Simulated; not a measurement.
# Se8Sr4Ge2, r2SCAN: a self-consistent calculation at fixed positions

Program: an electronic-structure code (development build), plane waves with its own PAW datasets. The cell matches entry 1536638 of the Crystallography Open Database, at 1.012 times its volume per atom.

## Input

Lengths are in Å, energies in eV and positions fractional. Keys for the starting density, mixing and convergence are left out.

```yaml
crystal:
  lattice:
    - [-10.324284, 0.0, 0.0]
    - [0.0, -5.292149, 3.720015]
    - [0.0, 5.292149, 3.720015]
  atoms:
    - { symbol: Se, position: [0.4381, 0.1397, 0.5761] }
    - { symbol: Se, position: [0.5619, 0.5761, 0.1397] }
    - { symbol: Se, position: [0.0619, 0.1397, 0.5761] }
    - { symbol: Se, position: [0.9381, 0.5761, 0.1397] }
    - { symbol: Sr, position: [0.75, 0.3625, 0.7417] }
    - { symbol: Sr, position: [0.25, 0.7417, 0.3625] }
    - { symbol: Se, position: [0.75, 0.8363, 0.6957] }
    - { symbol: Se, position: [0.25, 0.6957, 0.8363] }
    - { symbol: Ge, position: [0.75, 0.7632, 0.3122] }
    - { symbol: Ge, position: [0.25, 0.3122, 0.7632] }
    - { symbol: Se, position: [0.75, 0.1121, 0.2645] }
    - { symbol: Se, position: [0.25, 0.2645, 0.1121] }
    - { symbol: Sr, position: [0.0, 0.0, 0.0] }
    - { symbol: Sr, position: [0.5, 0.0, 0.0] }
kpoints:
  mp_grid: { grid: [2, 3, 3], shift: [0.0, 0.0, 0.0] }
magnetization:
  spin_polarized: false
scf:
  occupations: { method: fermi_dirac }
  lower_state_search: "off"
hamiltonian:
  pseudopotentials: { kind: paw }
  xc: r2scan
basis:
  ecutwfc: 500
```

## Result

- Free energy: -66672.4301 eV per cell, -4762.3164 eV per atom (its zero depends on the PAW datasets)
- Energy extrapolated to zero smearing: -66672.4301 eV per cell
- Valence electrons: 196
- k-points at the start of the run: 8
- Spin: not polarised

Electrons near each atom are the smooth valence density's integral over a sphere (radii in Å: Se 1.40, Sr 1.40, Ge 1.40). The spheres may overlap, only waves up to 11 Å⁻¹ are summed, and the values aren't ionic charges.

| Atom | Electrons |
|---|---|
| Se 1 | 15.07 |
| Se 2 | 15.07 |
| Se 3 | 15.07 |
| Se 4 | 15.07 |
| Sr 5 | 7.97 |
| Sr 6 | 7.97 |
| Se 7 | 15.12 |
| Se 8 | 15.12 |
| Ge 9 | 13.13 |
| Ge 10 | 13.13 |
| Se 11 | 15.19 |
| Se 12 | 15.19 |
| Sr 13 | 8.00 |
| Sr 14 | 8.00 |

Long-wave Fourier components of the smooth valence density, as its integral over the cell times exp(-iG·r), in electrons:

| h k l | d, Å | Re | Im |
|---|---|---|---|
| 0 0 1 | 6.087 | 11.6 | -3.97 |
| 0 1 0 | 6.087 | 11.6 | -3.97 |
| 0 1 -1 | 5.292 | -36.6 | 0.00 |
| 1 0 1 | 5.243 | 27.0 | -8.84 |
| 1 0 -1 | 5.243 | -27.0 | -8.84 |
| 1 1 0 | 5.243 | -27.0 | 8.84 |
| 1 -1 0 | 5.243 | 27.0 | 8.84 |
| 2 0 0 | 5.162 | -39.8 | 0.00 |
| 1 1 -1 | 4.710 | 4.35 | 0.00 |
| 1 -1 1 | 4.710 | -4.35 | 0.00 |
| 2 0 1 | 3.937 | 4.08 | -9.74 |
| 2 0 -1 | 3.937 | 4.08 | 9.74 |
| 2 1 0 | 3.937 | 4.08 | -9.74 |
| 2 -1 0 | 3.937 | 4.08 | 9.74 |

This state isn't known to be the ground state.
